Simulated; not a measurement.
# ZrNb, a composed functional: a self-consistent calculation at fixed positions

Program: an electronic-structure code (development build), plane waves with its own PAW datasets. The cell is a known structure type with other elements put in, at an estimated volume. It was generated, and needn't be a real material.

## Input

Lengths are in Å, energies in eV and positions fractional. Keys for the starting density, mixing and convergence are left out.

```yaml
crystal:
  lattice:
    - [0.0, 2.588809, 2.588809]
    - [2.588809, 0.0, 2.588809]
    - [2.588809, 2.588809, 0.0]
  atoms:
    - { symbol: Zr, position: [0.5, 0.5, 0.5] }
    - { symbol: Nb, position: [0.0, 0.0, 0.0] }
kpoints:
  mp_grid: { grid: [6, 6, 6], shift: [0.0, 0.0, 0.0] }
magnetization:
  spin_polarized: false
scf:
  occupations: { method: fermi_dirac }
  lower_state_search: "off"
hamiltonian:
  pseudopotentials: { kind: paw }
  xc: { exchange: r2scan, correlation: pbe }
basis:
  ecutwfc: 500
```

## Result

- Free energy: -8754.6286 eV per cell, -4377.3143 eV per atom (its zero depends on the PAW datasets)
- Energy extrapolated to zero smearing: -8754.5975 eV per cell
- Valence electrons: 25
- k-points at the start of the run: 16
- Spin: not polarised

Electrons near each atom are the smooth valence density's integral over a sphere (radii in Å: Zr 1.40, Nb 1.40). The spheres may overlap, only waves up to 11 Å⁻¹ are summed, and the values aren't ionic charges.

| Atom | Electrons |
|---|---|
| Zr 1 | 10.80 |
| Nb 2 | 11.97 |

Long-wave Fourier components of the smooth valence density, as its integral over the cell times exp(-iG·r), in electrons:

| h k l | d, Å | Re | Im |
|---|---|---|---|
| 0 0 1 | 2.989 | 0.86 | 0.00 |
| 0 1 0 | 2.989 | 0.86 | 0.00 |
| 1 0 0 | 2.989 | 0.86 | 0.00 |
| 1 1 1 | 2.989 | 0.86 | 0.00 |
| 0 1 1 | 2.589 | 10.6 | 0.00 |
| 1 0 1 | 2.589 | 10.6 | 0.00 |
| 1 1 0 | 2.589 | 10.6 | 0.00 |
| 0 1 -1 | 1.831 | 5.69 | 0.00 |
| 1 0 -1 | 1.831 | 5.69 | 0.00 |
| 1 1 2 | 1.831 | 5.69 | 0.00 |
| 1 2 1 | 1.831 | 5.69 | 0.00 |
| 1 -1 0 | 1.831 | 5.69 | 0.00 |
| 2 1 1 | 1.831 | 5.69 | 0.00 |
| 0 1 2 | 1.561 | 0.41 | 0.00 |

This state isn't known to be the ground state.
